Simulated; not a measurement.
# NdSbPt, r2SCAN: a self-consistent calculation at fixed positions

Program: an electronic-structure code (development build), plane waves with its own PAW datasets. The cell is a known structure type with other elements put in, at an estimated volume. It was generated, and needn't be a real material.

## Input

Lengths are in Å, energies in eV and positions fractional. Keys for the starting density, mixing and convergence are left out.

```yaml
crystal:
  lattice:
    - [0.0, 3.336078, 3.336078]
    - [3.336078, 0.0, 3.336078]
    - [3.336078, 3.336078, 0.0]
  atoms:
    - { symbol: Nd, position: [0.5, 0.5, 0.5] }
    - { symbol: Sb, position: [0.0, 0.0, 0.0] }
    - { symbol: Pt, position: [0.25, 0.25, 0.25] }
kpoints:
  mp_grid: { grid: [5, 5, 5], shift: [0.0, 0.0, 0.0] }
magnetization:
  spin_polarized: false
scf:
  occupations: { method: methfessel_paxton, width: 0.2481 }
hamiltonian:
  pseudopotentials: { kind: paw }
  xc: r2scan
basis:
  ecutwfc: 500
```

## Result

- Free energy: -26381.9027 eV per cell, -8793.9676 eV per atom (its zero depends on the PAW datasets)
- Energy extrapolated to zero smearing: -26381.8705 eV per cell
- Valence electrons: 47
- k-points at the start of the run: 63 (the crystal's symmetry wasn't imposed)
- Spin: not polarised

Electrons near each atom are the smooth valence density's integral over a sphere (radii in Å: Nd 1.40, Sb 1.40, Pt 1.40). The spheres may overlap, only waves up to 11 Å⁻¹ are summed, and the values aren't ionic charges.

| Atom | Electrons |
|---|---|
| Nd 1 | 11.60 |
| Sb 2 | 13.18 |
| Pt 3 | 17.13 |

Long-wave Fourier components of the smooth valence density, as the integral over the cell of the density times exp(-iG·r), in electrons:

| h k l | d, Å | Re | Im |
|---|---|---|---|
| 0 0 1 | 3.852 | 2.12 | -13.2 |
| 0 1 0 | 3.852 | 2.12 | -13.2 |
| 1 0 0 | 3.852 | 2.12 | -13.2 |
| 1 1 1 | 3.852 | 2.12 | 13.2 |
| 0 1 1 | 3.336 | 5.09 | -0.01 |
| 1 0 1 | 3.336 | 5.09 | -0.01 |
| 1 1 0 | 3.336 | 5.09 | 0.01 |
| 0 1 -1 | 2.359 | 19.8 | 0.00 |
| 1 0 -1 | 2.359 | 19.8 | 0.00 |
| 1 1 2 | 2.359 | 19.8 | 0.00 |
| 1 2 1 | 2.359 | 19.8 | 0.00 |
| 1 -1 0 | 2.359 | 19.8 | 0.00 |
| 2 1 1 | 2.359 | 19.8 | 0.00 |
| 0 1 2 | 2.012 | 2.70 | 6.34 |

This state isn't known to be the ground state. Spin polarisation was switched off, and a magnetic state may lie much lower.
